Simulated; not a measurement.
# Y3In3Mg3, BLYP: a self-consistent calculation at fixed positions

Program: an electronic-structure code (development build), plane waves with its own PAW datasets. The cell is a known structure type with other elements put in, at an estimated volume. It was generated, and needn't be a real material.

## Input

Lengths are in Å, energies in eV and positions fractional. Keys for the starting density, mixing and convergence are left out.

```yaml
crystal:
  lattice:
    - [3.75824, 6.509461, 0.0]
    - [-3.75824, 6.509461, 0.0]
    - [0.0, 0.0, 4.571063]
  atoms:
    - { symbol: "Y", position: [0.57308, 0.42692, 0.5] }
    - { symbol: "Y", position: [0.42692, 0.0, 0.5] }
    - { symbol: "Y", position: [0.0, 0.57308, 0.5] }
    - { symbol: In, position: [0.3333, 0.3334, 0.0] }
    - { symbol: In, position: [0.6667, 0.6666, 0.0] }
    - { symbol: In, position: [0.0, 0.0, 0.5] }
    - { symbol: Mg, position: [0.2443, 0.7557, 0.0] }
    - { symbol: Mg, position: [0.7557, 0.0, 0.0] }
    - { symbol: Mg, position: [0.0, 0.2443, 0.0] }
kpoints:
  mp_grid: { grid: [3, 3, 4], shift: [0.0, 0.0, 0.5] }
magnetization:
  spin_polarized: false
scf:
  occupations: { method: fermi_dirac, width: 0.0124 }
  lower_state_search: "off"
hamiltonian:
  pseudopotentials: { kind: paw }
  xc: blyp
basis:
  ecutwfc: 420
```

## Result

- Free energy: -34208.9100 eV per cell, -3800.9900 eV per atom (its zero depends on the PAW datasets)
- Energy extrapolated to zero smearing: -34208.9100 eV per cell
- Valence electrons: 102
- k-points at the start of the run: 8
- Spin: not polarised

Electrons near each atom are the smooth valence density's integral over a sphere (radii in Å: Y 1.40, In 1.40, Mg 1.40). The spheres may overlap, only waves up to 11 Å⁻¹ are summed, and the values aren't ionic charges.

| Atom | Electrons |
|---|---|
| Y 1 | 8.83 |
| Y 2 | 8.83 |
| Y 3 | 8.83 |
| In 4 | 11.72 |
| In 5 | 11.72 |
| In 6 | 11.70 |
| Mg 7 | 9.00 |
| Mg 8 | 9.00 |
| Mg 9 | 9.00 |

Long-wave Fourier components of the smooth valence density, as its integral over the cell times exp(-iG·r), in electrons:

| h k l | d, Å | Re | Im |
|---|---|---|---|
| 0 1 0 | 6.510 | 2.46 | 0.00 |
| 1 0 0 | 6.510 | 2.48 | 0.00 |
| 1 1 0 | 6.510 | 2.48 | 0.00 |
| 0 0 1 | 4.571 | 12.4 | 0.00 |
| 1 2 0 | 3.758 | 12.4 | 4.05 |
| 1 -1 0 | 3.758 | 12.4 | 4.05 |
| 2 1 0 | 3.758 | 12.4 | -4.05 |
| 0 1 1 | 3.741 | -4.57 | 0.00 |
| 0 1 -1 | 3.741 | -4.57 | 0.00 |
| 1 0 1 | 3.741 | -4.56 | 0.00 |
| 1 0 -1 | 3.741 | -4.56 | 0.00 |
| 1 1 1 | 3.741 | -4.56 | 0.00 |
| 1 1 -1 | 3.741 | -4.56 | 0.00 |
| 0 2 0 | 3.255 | 5.22 | 0.00 |

This state isn't known to be the ground state.
